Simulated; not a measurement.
# Nb2Ir6, PBE: a self-consistent calculation at fixed positions

Program: an electronic-structure code (development build), plane waves with its own PAW datasets. The cell is a known structure type with other elements put in, then strained and with its atoms displaced. It was generated, and needn't be a real material.

## Input

Lengths are in Å, energies in eV and positions fractional. Keys for the starting density, mixing and convergence are left out.

```yaml
crystal:
  lattice:
    - [5.525847, 0.000222, -7.3e-05]
    - [0.000185, 4.596427, 8.1e-05]
    - [-6.4e-05, 8.6e-05, 4.910358]
  atoms:
    - { symbol: Nb, position: [0.002209, 0.015787, 0.629276] }
    - { symbol: Nb, position: [0.518715, 0.528418, 0.309604] }
    - { symbol: Ir, position: [0.005342, 0.486844, 0.333484] }
    - { symbol: Ir, position: [0.492518, 0.994453, 0.66164] }
    - { symbol: Ir, position: [0.28895, 0.002379, 0.181428] }
    - { symbol: Ir, position: [0.745286, 0.009709, 0.165843] }
    - { symbol: Ir, position: [0.754506, 0.542702, 0.82179] }
    - { symbol: Ir, position: [0.20048, 0.45697, 0.87557] }
kpoints:
  mp_grid: { grid: [3, 4, 4], shift: [0.5, 0.5, 0.0] }
magnetization:
  spin_polarized: false
scf:
  occupations: { method: fermi_dirac }
  lower_state_search: "off"
hamiltonian:
  pseudopotentials: { kind: paw }
  xc: pbe
basis:
  ecutwfc: 420
```

## Result

- Free energy: -80718.4870 eV per cell, -10089.8109 eV per atom (its zero depends on the PAW datasets)
- Energy extrapolated to zero smearing: -80718.3797 eV per cell
- Valence electrons: 128
- k-points at the start of the run: 24
- Spin: not polarised

Electrons near each atom are the smooth valence density's integral over a sphere (radii in Å: Nb 1.40, Ir 1.40). The spheres may overlap, only waves up to 11 Å⁻¹ are summed, and the values aren't ionic charges.

| Atom | Electrons |
|---|---|
| Nb 1 | 11.56 |
| Nb 2 | 11.57 |
| Ir 3 | 16.20 |
| Ir 4 | 16.06 |
| Ir 5 | 16.24 |
| Ir 6 | 16.17 |
| Ir 7 | 16.13 |
| Ir 8 | 16.17 |

Long-wave Fourier components of the smooth valence density, as its integral over the cell times exp(-iG·r), in electrons:

| h k l | d, Å | Re | Im |
|---|---|---|---|
| 1 0 0 | 5.526 | 0.96 | 1.05 |
| 0 0 1 | 4.910 | 3.79 | -4.57 |
| 0 1 0 | 4.596 | 1.07 | -0.91 |
| 1 0 -1 | 3.671 | 0.73 | -0.65 |
| 1 0 1 | 3.671 | -2.85 | -2.24 |
| 1 1 0 | 3.534 | -19.5 | -5.77 |
| 1 -1 0 | 3.534 | -8.26 | 2.94 |
| 0 1 1 | 3.356 | -5.39 | -6.16 |
| 0 1 -1 | 3.356 | -4.25 | 4.28 |
| 1 1 1 | 2.868 | -1.18 | -0.65 |
| 1 1 -1 | 2.868 | -4.16 | 9.65 |
| 1 -1 -1 | 2.868 | -0.03 | -0.66 |
| 1 -1 1 | 2.868 | 4.79 | 5.87 |
| 2 0 0 | 2.763 | -3.31 | -2.42 |

This state isn't known to be the ground state.
